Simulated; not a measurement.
# B2O6V2, PBE: a self-consistent calculation at fixed positions

Program: an electronic-structure code (development build), plane waves with its own PAW datasets. The cell is strained, with displaced atoms. It was generated, and needn't be a real material.

## Input

Lengths are in Å, energies in eV and positions fractional. Keys for the starting density, mixing and convergence are left out.

```yaml
crystal:
  lattice:
    - [2.203528, 3.985751, -0.007032]
    - [-2.36139, 4.076893, -0.014581]
    - [0.0605, -2.700573, 4.933192]
  atoms:
    - { symbol: B, position: [0.21517, 0.281146, 0.74585] }
    - { symbol: B, position: [0.729502, 0.763577, 0.238411] }
    - { symbol: O, position: [0.978521, 0.20059, 0.718903] }
    - { symbol: O, position: [0.543235, 0.94809, 0.741668] }
    - { symbol: O, position: [0.239862, 0.588912, 0.758648] }
    - { symbol: O, position: [0.041813, 0.753747, 0.242065] }
    - { symbol: O, position: [0.423023, 0.082342, 0.273027] }
    - { symbol: O, position: [0.795966, 0.427943, 0.266452] }
    - { symbol: V, position: [0.981664, 0.021018, 0.00185] }
    - { symbol: V, position: [0.536115, 0.505758, 0.518644] }
kpoints:
  mp_grid: { grid: [5, 5, 4], shift: [0.0, 0.5, 0.0] }
magnetization:
  spin_polarized: false
scf:
  occupations: { method: fermi_dirac }
  lower_state_search: "off"
hamiltonian:
  pseudopotentials: { kind: paw }
  xc: pbe
basis:
  ecutwfc: 420
```

## Result

- Free energy: -9546.0244 eV per cell, -954.6024 eV per atom (its zero depends on the PAW datasets)
- Energy extrapolated to zero smearing: -9545.8236 eV per cell
- Valence electrons: 68
- k-points at the start of the run: 51
- Spin: not polarised

Electrons near each atom are the smooth valence density's integral over a sphere (radii in Å: B 1.15, O 0.95, V 1.40). The spheres may overlap, only waves up to 11 Å⁻¹ are summed, and the values aren't ionic charges.

| Atom | Electrons |
|---|---|
| B 1 | 5.08 |
| B 2 | 4.53 |
| O 3 | 6.04 |
| O 4 | 5.83 |
| O 5 | 5.82 |
| O 6 | 5.86 |
| O 7 | 5.84 |
| O 8 | 5.84 |
| V 9 | 12.82 |
| V 10 | 12.66 |

Long-wave Fourier components of the smooth valence density, as the integral over the cell of the density times exp(-iG·r), in electrons:

| h k l | d, Å | Re | Im |
|---|---|---|---|
| 0 0 1 | 4.926 | -1.96 | 1.07 |
| 1 1 -1 | 3.892 | 0.36 | 1.01 |
| 0 1 0 | 3.891 | 1.79 | -1.05 |
| 1 0 0 | 3.775 | 2.63 | 1.41 |
| 0 1 -1 | 3.552 | 13.7 | -0.02 |
| 1 1 0 | 3.530 | 11.9 | -2.93 |
| 1 0 -1 | 3.452 | 11.2 | 0.56 |
| 1 1 -2 | 2.730 | 20.7 | 0.89 |
| 0 1 1 | 2.719 | 17.0 | 0.76 |
| 1 0 1 | 2.684 | 20.0 | -3.17 |
| 0 0 2 | 2.463 | -10.3 | -1.98 |
| 0 1 -2 | 2.391 | -1.00 | -1.38 |
| 1 1 1 | 2.377 | 1.31 | 5.42 |
| 1 0 -2 | 2.356 | -2.13 | 4.33 |

This state isn't known to be the ground state.
